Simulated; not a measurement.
# BaSi6, a composed functional: a self-consistent calculation at fixed positions

Program: an electronic-structure code (development build), plane waves with its own PAW datasets. The cell is a known structure type with other elements put in, at an estimated volume. It was generated, and needn't be a real material.

## Input

Lengths are in Å, energies in eV and positions fractional. Keys for the starting density, mixing and convergence are left out.

```yaml
crystal:
  lattice:
    - [5.115507, 0.0, 0.0]
    - [0.0, 5.115507, 0.0]
    - [0.0, 0.0, 5.115507]
  atoms:
    - { symbol: Ba, position: [0.0, 0.0, 0.0] }
    - { symbol: Si, position: [0.207, 0.5, 0.5] }
    - { symbol: Si, position: [0.5, 0.207, 0.5] }
    - { symbol: Si, position: [0.793, 0.5, 0.5] }
    - { symbol: Si, position: [0.5, 0.793, 0.5] }
    - { symbol: Si, position: [0.5, 0.5, 0.207] }
    - { symbol: Si, position: [0.5, 0.5, 0.793] }
kpoints:
  mp_grid: { grid: [2, 2, 2], shift: [0, 0, 0] }
magnetization:
  spin_polarized: false
scf:
  occupations: { method: fermi_dirac }
hamiltonian:
  pseudopotentials: { kind: paw }
  xc:
    exchange: pbe
    correlation: pbe
    exx: { coeff: 0.192, omega: 0.192 }
basis:
  ecutwfc: 420
```

## Result

The hybrid ran on the mesh above. Its free energy and density were then corrected to a 4×4×4 mesh, by adding the change that a PBE run showed between the two meshes.

- Free energy: -9760.6303 eV per cell, -1394.3758 eV per atom (its zero depends on the PAW datasets)
- Valence electrons: 34
- k-points at the start of the run: 4
- Spin: not polarised

Electrons near each atom are the smooth valence density's integral over a sphere (radii in Å: Ba 1.40, Si 1.40). The spheres may overlap, only waves up to 11 Å⁻¹ are summed, and the values aren't ionic charges.

| Atom | Electrons |
|---|---|
| Ba 1 | 7.32 |
| Si 2 | 4.64 |
| Si 3 | 4.64 |
| Si 4 | 4.64 |
| Si 5 | 4.64 |
| Si 6 | 4.64 |
| Si 7 | 4.64 |

Long-wave Fourier components of the smooth valence density, as its integral over the cell times exp(-iG·r), in electrons:

| h k l | d, Å | Re | Im |
|---|---|---|---|
| 0 0 1 | 5.115 | -2.64 | 0.00 |
| 0 1 0 | 5.115 | -2.64 | 0.00 |
| 1 0 0 | 5.115 | -2.64 | 0.00 |
| 0 1 1 | 3.617 | 6.15 | 0.00 |
| 0 1 -1 | 3.617 | 6.15 | 0.00 |
| 1 0 1 | 3.617 | 6.15 | 0.00 |
| 1 0 -1 | 3.617 | 6.15 | 0.00 |
| 1 1 0 | 3.617 | 6.15 | 0.00 |
| 1 -1 0 | 3.617 | 6.15 | 0.00 |
| 1 1 1 | 2.953 | 4.77 | 0.00 |
| 1 1 -1 | 2.953 | 4.77 | 0.00 |
| 1 -1 1 | 2.953 | 4.77 | 0.00 |
| 1 -1 -1 | 2.953 | 4.77 | 0.00 |
| 0 0 2 | 2.558 | 4.04 | 0.00 |

This state isn't known to be the ground state.
